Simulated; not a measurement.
# Tb4Pd2Si6, a composed functional: a self-consistent calculation at fixed positions

Program: an electronic-structure code (development build), plane waves with its own PAW datasets. The cell is a known structure type with other elements put in, at an estimated volume. It was generated, and needn't be a real material.

## Input

Lengths are in Å, energies in eV and positions fractional. Keys for the starting density, mixing and convergence are left out.

```yaml
crystal:
  lattice:
    - [4.02349, 6.968886, 0.0]
    - [-4.02349, 6.968886, 0.0]
    - [0.0, 0.0, 4.216374]
  atoms:
    - { symbol: Tb, position: [0.5, 0.5, 0.0] }
    - { symbol: Tb, position: [0.5, 0.0, 0.0] }
    - { symbol: Tb, position: [0.0, 0.5, 0.0] }
    - { symbol: Pd, position: [0.3333, 0.3334, 0.5] }
    - { symbol: Pd, position: [0.6666, 0.6667, 0.5] }
    - { symbol: Si, position: [0.16376, 0.16376, 0.5] }
    - { symbol: Si, position: [0.83624, 0.32752, 0.5] }
    - { symbol: Si, position: [0.67248, 0.16376, 0.5] }
    - { symbol: Si, position: [0.83624, 0.83624, 0.5] }
    - { symbol: Si, position: [0.16376, 0.67248, 0.5] }
    - { symbol: Si, position: [0.32752, 0.83624, 0.5] }
    - { symbol: Tb, position: [0.0, 0.0, 0.0] }
kpoints:
  mp_grid: { grid: [3, 3, 4], shift: [0.0, 0.0, 0.5] }
magnetization:
  spin_polarized: false
scf:
  occupations: { method: methfessel_paxton, width: 0.0456 }
hamiltonian:
  pseudopotentials: { kind: paw }
  xc: { exchange: r2scan, correlation: pbesol }
basis:
  ecutwfc: 500
```

## Result

- Free energy: -57697.9181 eV per cell, -4808.1598 eV per atom (its zero depends on the PAW datasets)
- Energy extrapolated to zero smearing: -57697.9165 eV per cell
- Valence electrons: 136
- k-points at the start of the run: 18 (the crystal's symmetry wasn't imposed)
- Spin: not polarised

Electrons near each atom are the smooth valence density's integral over a sphere (radii in Å: Tb 1.40, Pd 1.40, Si 1.40). The spheres may overlap, only waves up to 11 Å⁻¹ are summed, and the values aren't ionic charges.

| Atom | Electrons |
|---|---|
| Tb 1 | 16.72 |
| Tb 2 | 16.72 |
| Tb 3 | 16.72 |
| Pd 4 | 17.67 |
| Pd 5 | 17.67 |
| Si 6 | 3.78 |
| Si 7 | 3.77 |
| Si 8 | 3.78 |
| Si 9 | 3.78 |
| Si 10 | 3.77 |
| Si 11 | 3.78 |
| Tb 12 | 16.79 |

Long-wave Fourier components of the smooth valence density, as its integral over the cell times exp(-iG·r), in electrons:

| h k l | d, Å | Re | Im |
|---|---|---|---|
| 1 0 0 | 6.969 | -12.9 | -0.01 |
| 0 1 0 | 6.969 | -12.9 | 0.01 |
| 1 1 0 | 6.969 | -12.9 | 0.00 |
| 0 0 1 | 4.216 | 15.5 | 0.00 |
| 1 -1 0 | 4.024 | 24.1 | 0.02 |
| 2 1 0 | 4.024 | 24.1 | 0.01 |
| 1 2 0 | 4.024 | 24.1 | -0.01 |
| 0 1 1 | 3.607 | 11.4 | 0.00 |
| 0 1 -1 | 3.607 | 11.4 | 0.00 |
| 1 0 1 | 3.607 | 11.4 | 0.00 |
| 1 0 -1 | 3.607 | 11.4 | 0.00 |
| 1 1 1 | 3.607 | 11.4 | 0.00 |
| 1 1 -1 | 3.607 | 11.4 | 0.00 |
| 2 0 0 | 3.484 | 33.4 | -0.01 |

This state isn't known to be the ground state.
